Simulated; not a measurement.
# Ba4Cr2Br2O4, r2SCAN +U: a self-consistent calculation at fixed positions

Program: an electronic-structure code (development build), plane waves with its own PAW datasets. The cell is a known structure type with other elements put in, at an estimated volume. It was generated, and needn't be a real material.

## Input

Lengths are in Å, energies in eV and positions fractional. Keys for the starting density, mixing and convergence are left out.

```yaml
crystal:
  lattice:
    - [2.12019356, 3.67228934, 0.0]
    - [6.36058268, -3.67228934, 0.0]
    - [-2.12019456, 1.22409678, 9.71263943]
  atoms:
    - { symbol: Ba, position: [0.0, 0.7475, 0.2425] }
    - { symbol: Ba, position: [0.5, 0.2475, 0.2425] }
    - { symbol: Ba, position: [0.0, 0.2525, 0.7575] }
    - { symbol: Ba, position: [0.5, 0.7525, 0.7575] }
    - { symbol: Cr, position: [0.0, 0.5, 0.5] }
    - { symbol: Cr, position: [0.5, 0.0, 0.5] }
    - { symbol: Br, position: [0.0, 0.0, 0.0] }
    - { symbol: Br, position: [0.5, 0.5, 0.0] }
    - { symbol: O, position: [0.0, 0.439, 0.317] }
    - { symbol: O, position: [0.5, 0.939, 0.317] }
    - { symbol: O, position: [0.0, 0.561, 0.683] }
    - { symbol: O, position: [0.5, 0.061, 0.683] }
kpoints:
  mp_grid: { grid: [4, 3, 2], shift: [0.5, 0.0, 0.0] }
magnetization:
  spin_polarized: true
scf:
  occupations: { method: methfessel_paxton, width: 0.1585 }
hamiltonian:
  pseudopotentials: { kind: paw }
  xc: r2scan
  hubbard:
    projectors: all-electron-ortho-atomic
    sites: [{ species: Cr, l: d, u: 7.12, j: 0.9 }]
basis:
  ecutwfc: 500
```

## Result

- Free energy: -38494.8756 eV per cell, -3207.9063 eV per atom (its zero depends on the PAW datasets)
- Energy extrapolated to zero smearing: -38494.8756 eV per cell
- Valence electrons: 106
- k-points at the start of the run: 12 (the crystal's symmetry wasn't imposed)
- Spin: collinear
- Total spin moment of the cell: about 0.0 μB

Electrons near each atom are the smooth valence density's integral over a sphere (radii in Å: Ba 1.40, Cr 1.40, Br 1.40, O 0.95). The spheres may overlap, only waves up to 11 Å⁻¹ are summed, and the values aren't ionic charges. The spin moments are the program's own, from other spheres that don't overlap.

| Atom | Electrons | Spin moment, μB |
|---|---|---|
| Ba 1 | 7.42 | 0.01 |
| Ba 2 | 7.42 | -0.01 |
| Ba 3 | 7.42 | 0.01 |
| Ba 4 | 7.42 | -0.01 |
| Cr 5 | 14.11 | -2.89 |
| Cr 6 | 14.11 | 2.89 |
| Br 7 | 6.15 | -0.01 |
| Br 8 | 6.15 | 0.01 |
| O 9 | 5.79 | 0.02 |
| O 10 | 5.79 | -0.02 |
| O 11 | 5.79 | 0.02 |
| O 12 | 5.79 | -0.02 |

Long-wave Fourier components of the smooth valence density, as its integral over the cell times exp(-iG·r), in electrons:

| h k l | d, Å | Re | Im |
|---|---|---|---|
| 0 0 1 | 9.713 | -21.7 | 0.00 |
| 0 0 2 | 4.856 | -6.49 | 0.00 |
| 1 -1 0 | 3.643 | -32.6 | 0.00 |
| 0 2 -1 | 3.643 | -32.6 | 0.00 |
| 1 1 0 | 3.643 | -32.6 | 0.00 |
| 1 -1 1 | 3.561 | 24.9 | 0.00 |
| 0 2 0 | 3.561 | 24.9 | 0.00 |
| 1 1 -1 | 3.561 | 24.9 | 0.00 |
| 1 -1 -1 | 3.279 | 43.4 | 0.00 |
| 0 2 -2 | 3.279 | 43.4 | 0.00 |
| 1 1 1 | 3.279 | 43.4 | 0.00 |
| 0 0 3 | 3.237 | 3.15 | 0.00 |
| 1 -1 2 | 3.107 | -7.70 | 0.00 |
| 0 2 1 | 3.107 | -7.69 | 0.00 |

This state isn't known to be the ground state.
